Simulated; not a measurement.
# MnNbF6, PBEsol: a self-consistent calculation at fixed positions

Program: an electronic-structure code (development build), plane waves with its own PAW datasets. The cell is strained, with displaced atoms. It was generated, and needn't be a real material.

## Input

Lengths are in Å, energies in eV and positions fractional. Keys for the starting density, mixing and convergence are left out.

```yaml
crystal:
  lattice:
    - [5.312774, -0.050824, -0.009697]
    - [-2.700401, 4.64978, -0.001622]
    - [0.0207, -3.089568, 4.693494]
  atoms:
    - { symbol: Mn, position: [0.493208, 0.997038, 0.497488] }
    - { symbol: Nb, position: [0.010199, 0.009085, 0.003641] }
    - { symbol: F, position: [0.359177, 0.496494, 0.241824] }
    - { symbol: F, position: [0.764811, 0.10791, 0.250247] }
    - { symbol: F, position: [0.141547, 0.894654, 0.239916] }
    - { symbol: F, position: [0.648089, 0.502719, 0.746932] }
    - { symbol: F, position: [0.230035, 0.882562, 0.752369] }
    - { symbol: F, position: [0.866395, 0.116964, 0.765592] }
kpoints:
  mp_grid: { grid: [4, 5, 4], shift: [0.5, 0.0, 0.5] }
magnetization:
  spin_polarized: false
scf:
  occupations: { method: fermi_dirac }
  lower_state_search: "off"
hamiltonian:
  pseudopotentials: { kind: paw }
  xc: pbesol
basis:
  ecutwfc: 420
```

## Result

- Free energy: -13169.1643 eV per cell, -1646.1455 eV per atom (its zero depends on the PAW datasets)
- Energy extrapolated to zero smearing: -13169.0408 eV per cell
- Valence electrons: 70
- k-points at the start of the run: 40
- Spin: not polarised

Electrons near each atom are the smooth valence density's integral over a sphere (radii in Å: Mn 1.40, Nb 1.40, F 0.96). The spheres may overlap, only waves up to 11 Å⁻¹ are summed, and the values aren't ionic charges.

| Atom | Electrons |
|---|---|
| Mn 1 | 14.50 |
| Nb 2 | 11.94 |
| F 3 | 6.72 |
| F 4 | 6.72 |
| F 5 | 6.72 |
| F 6 | 6.70 |
| F 7 | 6.73 |
| F 8 | 6.71 |

Long-wave Fourier components of the smooth valence density, as the integral over the cell of the density times exp(-iG·r), in electrons:

| h k l | d, Å | Re | Im |
|---|---|---|---|
| 0 0 1 | 4.689 | -1.88 | -0.40 |
| 1 -1 0 | 4.413 | -2.31 | -0.46 |
| 0 1 -1 | 4.396 | -2.29 | 0.14 |
| 1 0 0 | 4.339 | -1.51 | -1.06 |
| 1 -1 1 | 3.873 | 27.3 | 0.19 |
| 0 1 0 | 3.859 | 26.2 | -0.35 |
| 1 0 -1 | 3.840 | 27.0 | -0.94 |
| 1 -1 -1 | 2.806 | 9.84 | 1.01 |
| 0 1 -2 | 2.803 | 9.69 | -1.26 |
| 1 0 1 | 2.781 | 10.6 | 0.33 |
| 1 -2 1 | 2.688 | 1.90 | -0.09 |
| 2 -1 0 | 2.656 | 1.06 | 0.20 |
| 1 1 -1 | 2.644 | 2.97 | -0.17 |
| 1 -1 2 | 2.405 | -5.71 | -1.16 |

This state isn't known to be the ground state. Spin polarisation was switched off, and a magnetic state may lie much lower.
